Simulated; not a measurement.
# K2In2H4, PBE: a self-consistent calculation at fixed positions

Program: an electronic-structure code (development build), plane waves with its own PAW datasets. The cell is a known structure type with other elements put in, then strained and with its atoms displaced. It was generated, and needn't be a real material.

## Input

Lengths are in Å, energies in eV and positions fractional. Keys for the starting density, mixing and convergence are left out.

```yaml
crystal:
  lattice:
    - [-3.510433, 3.614304, 3.033341]
    - [3.619252, -3.571446, 3.110902]
    - [3.520757, 3.58177, -2.982946]
  atoms:
    - { symbol: K, position: [0.258336, 0.221162, 0.007613] }
    - { symbol: K, position: [0.74554, 0.773339, 0.021184] }
    - { symbol: In, position: [0.784016, 0.303478, 0.525633] }
    - { symbol: In, position: [0.26836, 0.758208, 0.544199] }
    - { symbol: H, position: [0.228618, 0.358351, 0.532882] }
    - { symbol: H, position: [0.358453, 0.856232, 0.160742] }
    - { symbol: H, position: [0.813557, 0.651294, 0.4507] }
    - { symbol: H, position: [0.701608, 0.179943, 0.827285] }
kpoints:
  mp_grid: { grid: [4, 4, 4], shift: [0.0, 0.0, 0.5] }
magnetization:
  spin_polarized: false
scf:
  occupations: { method: fermi_dirac }
  lower_state_search: "off"
hamiltonian:
  pseudopotentials: { kind: paw }
  xc: pbe
basis:
  ecutwfc: 420
```

## Result

- Free energy: -14331.7331 eV per cell, -1791.4666 eV per atom (its zero depends on the PAW datasets)
- Energy extrapolated to zero smearing: -14331.7031 eV per cell
- Valence electrons: 48
- k-points at the start of the run: 32
- Spin: not polarised

Electrons near each atom are the smooth valence density's integral over a sphere (radii in Å: K 1.40, In 1.40, H 0.66). The spheres may overlap, only waves up to 11 Å⁻¹ are summed, and the values aren't ionic charges.

| Atom | Electrons |
|---|---|
| K 1 | 7.85 |
| K 2 | 7.85 |
| In 3 | 11.41 |
| In 4 | 11.40 |
| H 5 | 0.57 |
| H 6 | 0.55 |
| H 7 | 0.59 |
| H 8 | 0.58 |

Long-wave Fourier components of the smooth valence density, as its integral over the cell times exp(-iG·r), in electrons:

| h k l | d, Å | Re | Im |
|---|---|---|---|
| 0 0 1 | 5.073 | -7.36 | 3.19 |
| 1 -1 0 | 5.061 | -7.88 | -0.99 |
| 0 1 0 | 4.739 | -0.77 | 0.54 |
| 1 0 0 | 4.704 | 0.05 | -0.10 |
| 0 1 -1 | 4.639 | 5.47 | 0.38 |
| 1 0 -1 | 4.575 | -3.26 | -0.27 |
| 1 -1 1 | 3.598 | 25.8 | -4.53 |
| 1 -1 -1 | 3.568 | 26.3 | 5.17 |
| 1 1 -1 | 3.070 | -22.1 | 0.27 |
| 0 1 1 | 2.883 | 5.62 | -0.72 |
| 1 0 1 | 2.883 | -1.15 | 0.17 |
| 1 -2 0 | 2.864 | 4.51 | 0.67 |
| 1 -2 1 | 2.849 | 0.77 | -0.40 |
| 2 -1 0 | 2.840 | 0.04 | -0.43 |

This state isn't known to be the ground state.
